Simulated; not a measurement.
# Se4W2, HSE06: a self-consistent calculation at fixed positions

Program: an electronic-structure code (development build), plane waves with its own PAW datasets. The cell is a crystal's, with a point defect. It was generated, and needn't be a real material.

## Input

Lengths are in Å, energies in eV and positions fractional. Keys for the starting density, mixing and convergence are left out.

```yaml
crystal:
  lattice:
    - [3.348272, -0.01095, -0.027169]
    - [-1.683619, 2.906336, 0.015147]
    - [-0.107285, 0.007124, 12.809011]
  atoms:
    - { symbol: Se, position: [0.346094, 0.666763, 0.264883] }
    - { symbol: W, position: [0.700065, 0.38823, 0.752236], spin: 1.0 }
    - { symbol: Se, position: [0.270742, 0.699673, 0.615563] }
    - { symbol: Se, position: [0.676668, 0.339601, 0.122983] }
    - { symbol: Se, position: [0.269814, 0.555019, 0.880661] }
    - { symbol: W, position: [0.627776, 0.314721, 0.38404], spin: 1.0 }
kpoints:
  mp_grid: { grid: [4, 4, 1], shift: [0, 0, 0] }
magnetization:
  spin_polarized: true
scf:
  occupations: { method: fermi_dirac }
hamiltonian:
  pseudopotentials: { kind: paw }
  xc: hse06
total_charge: 1
basis:
  ecutwfc: 420
```

## Result

The hybrid ran on the mesh above. Its free energy and density were then corrected to a 6×6×2 mesh, by adding the change that a PBE run showed between the two meshes.

- Free energy: -42661.8291 eV per cell, -7110.3048 eV per atom (its zero depends on the PAW datasets)
- Valence electrons: 91
- k-points at the start of the run: 10
- Spin: collinear
- Total spin moment of the cell: about 2.3 μB

Electrons near each atom are the smooth valence density's integral over a sphere (radii in Å: Se 1.40, W 1.40). The spheres may overlap, only waves up to 11 Å⁻¹ are summed, and the values aren't ionic charges. The spin moments are the program's own, from other spheres that don't overlap.

| Atom | Electrons | Spin moment, μB |
|---|---|---|
| Se 1 | 15.42 | 0.04 |
| W 2 | 12.37 | 0.04 |
| Se 3 | 15.05 | 0.01 |
| Se 4 | 14.68 | 0.82 |
| Se 5 | 15.16 | 0.01 |
| W 6 | 12.18 | 0.71 |

Long-wave Fourier components of the smooth valence density, as its integral over the cell times exp(-iG·r), in electrons:

| h k l | d, Å | Re | Im |
|---|---|---|---|
| 0 0 1 | 12.808 | -0.35 | -0.92 |
| 0 0 2 | 6.404 | -21.6 | 0.43 |
| 0 0 3 | 4.269 | -0.50 | 5.73 |
| 0 0 4 | 3.202 | -22.9 | -4.61 |
| 1 -1 0 | 2.908 | -27.3 | 2.67 |
| 0 1 0 | 2.901 | -32.2 | 3.11 |
| 1 0 0 | 2.892 | -20.2 | -8.79 |
| 1 -1 -1 | 2.845 | 8.47 | 1.82 |
| 0 1 1 | 2.830 | -12.3 | -10.6 |
| 1 0 -1 | 2.829 | -7.93 | -4.28 |
| 0 1 -1 | 2.829 | -0.43 | -4.19 |
| 1 -1 1 | 2.827 | -0.90 | 0.90 |
| 1 0 1 | 2.812 | 9.40 | 12.5 |
| 1 -1 -2 | 2.663 | 14.7 | -11.3 |

This state isn't known to be the ground state.
